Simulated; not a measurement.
# O2Hg4Fe4, PBE: a self-consistent calculation at fixed positions

Program: an electronic-structure code (development build), plane waves with its own PAW datasets. The cell is a known structure type with other elements put in, at an estimated volume. It was generated, and needn't be a real material.

## Input

Lengths are in Å, energies in eV and positions fractional. Keys for the starting density, mixing and convergence are left out.

```yaml
crystal:
  lattice:
    - [4.67643843, 4.06270613, 0.0]
    - [4.67643843, -4.06270613, 0.0]
    - [0.70165722, 0.0, -5.05659927]
  atoms:
    - { symbol: O, position: [0.392, 0.392, 0.697] }
    - { symbol: O, position: [0.608, 0.608, 0.303] }
    - { symbol: Hg, position: [0.854, 0.496, 0.801] }
    - { symbol: Hg, position: [0.504, 0.146, 0.199] }
    - { symbol: Hg, position: [0.146, 0.504, 0.199] }
    - { symbol: Hg, position: [0.496, 0.854, 0.801] }
    - { symbol: Fe, position: [0.2964, 0.7036, 0.5] }
    - { symbol: Fe, position: [0.7036, 0.2964, 0.5] }
    - { symbol: Fe, position: [0.2167, 0.2167, 0.9857] }
    - { symbol: Fe, position: [0.7833, 0.7833, 0.0143] }
kpoints:
  mp_grid: { grid: [3, 3, 4], shift: [0.5, 0.5, 0.5] }
magnetization:
  spin_polarized: true
scf:
  occupations: { method: fermi_dirac, width: 0.0235 }
hamiltonian:
  pseudopotentials: { kind: paw }
  xc: pbe
basis:
  ecutwfc: 420
```

## Result

- Free energy: -74295.4360 eV per cell, -7429.5436 eV per atom (its zero depends on the PAW datasets)
- Energy extrapolated to zero smearing: -74295.4285 eV per cell
- Valence electrons: 156
- k-points at the start of the run: 12
- Spin: collinear
- Total spin moment of the cell: about 12.8 μB

Electrons near each atom are the smooth valence density's integral over a sphere (radii in Å: O 0.95, Hg 1.40, Fe 1.40). The spheres may overlap, only waves up to 11 Å⁻¹ are summed, and the values aren't ionic charges. The spin moments are the program's own, from other spheres that don't overlap.

| Atom | Electrons | Spin moment, μB |
|---|---|---|
| O 1 | 5.54 | 0.24 |
| O 2 | 5.54 | 0.24 |
| Hg 3 | 18.94 | 0.06 |
| Hg 4 | 18.94 | 0.06 |
| Hg 5 | 18.94 | 0.06 |
| Hg 6 | 18.94 | 0.06 |
| Fe 7 | 15.41 | 3.01 |
| Fe 8 | 15.41 | 3.01 |
| Fe 9 | 16.17 | 2.60 |
| Fe 10 | 16.17 | 2.60 |

Long-wave Fourier components of the smooth valence density, as its integral over the cell times exp(-iG·r), in electrons:

| h k l | d, Å | Re | Im |
|---|---|---|---|
| 0 1 0 | 6.109 | -24.9 | 0.00 |
| 1 0 0 | 6.109 | -24.9 | 0.00 |
| 0 0 1 | 5.057 | 17.4 | 0.00 |
| 1 1 0 | 4.632 | -33.5 | 0.00 |
| 0 1 1 | 4.081 | -2.24 | 0.00 |
| 1 0 1 | 4.081 | -2.24 | 0.00 |
| 1 -1 0 | 4.063 | -23.5 | 0.00 |
| 0 1 -1 | 3.733 | 24.5 | 0.00 |
| 1 0 -1 | 3.733 | 24.5 | 0.00 |
| 1 1 1 | 3.677 | -23.0 | 0.00 |
| 1 1 -1 | 3.203 | -88.1 | 0.00 |
| 1 -1 1 | 3.167 | 29.4 | 0.00 |
| 1 -1 -1 | 3.167 | 29.4 | 0.00 |
| 0 2 0 | 3.054 | -19.6 | 0.00 |

This state isn't known to be the ground state.
